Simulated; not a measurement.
# O6Li2Bi2, PBE: a self-consistent calculation at fixed positions

Program: an electronic-structure code (development build), plane waves with its own PAW datasets. The cell is a known structure type with other elements put in, at an estimated volume. It was generated, and needn't be a real material.

## Input

Lengths are in Å, energies in eV and positions fractional. Keys for the starting density, mixing and convergence are left out.

```yaml
crystal:
  lattice:
    - [5.16563, 0.0, 0.0]
    - [-2.582815, 4.473569, 0.0]
    - [0.0, 0.0, 4.875193]
  atoms:
    - { symbol: O, position: [0.3425, 0.094, 0.9152], spin: 0.1 }
    - { symbol: O, position: [0.2485, 0.3425, 0.4152], spin: 0.1 }
    - { symbol: O, position: [0.906, 0.2485, 0.9152], spin: 0.1 }
    - { symbol: O, position: [0.6575, 0.906, 0.4152], spin: 0.1 }
    - { symbol: O, position: [0.7515, 0.6575, 0.9152], spin: 0.1 }
    - { symbol: O, position: [0.094, 0.7515, 0.4152], spin: 0.1 }
    - { symbol: Li, position: [0.0, 0.0, 0.661], spin: 0.1 }
    - { symbol: Li, position: [0.0, 0.0, 0.161], spin: 0.1 }
    - { symbol: Bi, position: [0.3333, 0.6667, 0.25], spin: 0.1 }
    - { symbol: Bi, position: [0.6666, 0.3333, 0.75], spin: 0.1 }
kpoints:
  mp_grid: { grid: [4, 4, 4], shift: [0.0, 0.0, 0.5] }
magnetization:
  spin_polarized: true
scf:
  occupations: { method: fermi_dirac, width: 0.04 }
hamiltonian:
  pseudopotentials: { kind: paw }
  xc: pbe
basis:
  ecutwfc: 420
total_charge: 1.0
```

## Result

- Free energy: -28597.7439 eV per cell, -2859.7744 eV per atom (its zero depends on the PAW datasets)
- Energy extrapolated to zero smearing: -28597.7253 eV per cell
- Valence electrons: 71
- k-points at the start of the run: 32
- Spin: collinear
- Total spin moment of the cell: about 1.0 μB

Electrons near each atom are the smooth valence density's integral over a sphere (radii in Å: O 0.95, Li 1.40, Bi 1.40). The spheres may overlap, only waves up to 11 Å⁻¹ are summed, and the values aren't ionic charges. The spin moments are the program's own, from other spheres that don't overlap.

| Atom | Electrons | Spin moment, μB |
|---|---|---|
| O 1 | 5.85 | 0.14 |
| O 2 | 5.85 | 0.14 |
| O 3 | 5.85 | 0.14 |
| O 4 | 5.85 | 0.14 |
| O 5 | 5.85 | 0.14 |
| O 6 | 5.86 | 0.14 |
| Li 7 | 3.92 | 0.00 |
| Li 8 | 3.92 | 0.00 |
| Bi 9 | 14.82 | 0.01 |
| Bi 10 | 14.82 | 0.01 |

Long-wave Fourier components of the smooth valence density, as its integral over the cell times exp(-iG·r), in electrons:

| h k l | d, Å | Re | Im |
|---|---|---|---|
| 0 1 0 | 4.474 | -2.88 | 0.00 |
| 1 0 0 | 4.474 | -2.89 | 0.00 |
| 1 -1 0 | 4.474 | -2.89 | 0.00 |
| 0 1 1 | 3.296 | 18.1 | -5.88 |
| 0 1 -1 | 3.296 | -18.1 | -5.88 |
| 1 0 1 | 3.296 | -18.1 | 5.88 |
| 1 0 -1 | 3.296 | 18.1 | 5.88 |
| 1 -1 1 | 3.296 | 18.1 | -5.88 |
| 1 -1 -1 | 3.296 | -18.1 | -5.88 |
| 1 1 0 | 2.583 | 6.92 | 0.00 |
| 1 -2 0 | 2.583 | 6.92 | 0.00 |
| 2 -1 0 | 2.583 | 6.92 | 0.01 |
| 0 0 2 | 2.438 | -2.73 | 17.0 |
| 1 1 1 | 2.282 | 6.44 | -10.8 |

This state isn't known to be the ground state.
